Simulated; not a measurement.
# Ca4Tl2, revPBE: a self-consistent calculation at fixed positions

Program: an electronic-structure code (development build), plane waves with its own PAW datasets. The cell is a known structure type with other elements put in, then strained and with its atoms displaced. It was generated, and needn't be a real material.

## Input

Lengths are in Å, energies in eV and positions fractional. Keys for the starting density, mixing and convergence are left out.

```yaml
crystal:
  lattice:
    - [-0.03093, 4.648664, -0.030372]
    - [4.689242, -0.03093, 0.043559]
    - [2.252836, 2.362082, -8.146851]
  atoms:
    - { symbol: Ca, position: [0.450555, 0.995183, 0.982665] }
    - { symbol: Ca, position: [0.994904, 0.446051, 0.00472] }
    - { symbol: Ca, position: [0.299937, 0.325706, 0.335289] }
    - { symbol: Ca, position: [0.676819, 0.682916, 0.638827] }
    - { symbol: Tl, position: [0.116844, 0.139391, 0.748538] }
    - { symbol: Tl, position: [0.848414, 0.870871, 0.267107] }
kpoints:
  mp_grid: { grid: [4, 4, 3], shift: [0.0, 0.5, 0.5] }
magnetization:
  spin_polarized: false
scf:
  occupations: { method: methfessel_paxton, width: 0.2554 }
  lower_state_search: "off"
hamiltonian:
  pseudopotentials: { kind: paw }
  xc: revpbe
basis:
  ecutwfc: 420
```

## Result

- Free energy: -30189.5884 eV per cell, -5031.5981 eV per atom (its zero depends on the PAW datasets)
- Energy extrapolated to zero smearing: -30189.5822 eV per cell
- Valence electrons: 66
- k-points at the start of the run: 24
- Spin: not polarised

Electrons near each atom are the smooth valence density's integral over a sphere (radii in Å: Ca 1.40, Tl 1.40). The spheres may overlap, only waves up to 11 Å⁻¹ are summed, and the values aren't ionic charges.

| Atom | Electrons |
|---|---|
| Ca 1 | 8.58 |
| Ca 2 | 8.58 |
| Ca 3 | 8.38 |
| Ca 4 | 8.38 |
| Tl 5 | 11.46 |
| Tl 6 | 11.44 |

Long-wave Fourier components of the smooth valence density, as its integral over the cell times exp(-iG·r), in electrons:

| h k l | d, Å | Re | Im |
|---|---|---|---|
| 0 0 1 | 8.152 | 6.23 | -0.07 |
| 0 1 0 | 4.528 | 6.93 | -2.51 |
| 1 0 1 | 4.485 | 6.52 | -3.40 |
| 0 1 1 | 4.484 | 6.81 | -2.75 |
| 1 0 0 | 4.455 | 7.57 | -1.01 |
| 0 0 2 | 4.076 | -8.78 | 2.15 |
| 0 1 -1 | 3.583 | 0.00 | -4.39 |
| 1 0 2 | 3.555 | 0.97 | -0.54 |
| 0 1 2 | 3.518 | 0.48 | 3.06 |
| 1 0 -1 | 3.510 | -0.13 | -2.99 |
| 1 -1 0 | 3.323 | 15.5 | 3.49 |
| 1 1 1 | 3.280 | 15.7 | -2.67 |
| 1 -1 1 | 3.101 | -17.4 | -1.45 |
| 1 -1 -1 | 3.053 | -18.8 | 0.29 |

This state isn't known to be the ground state.
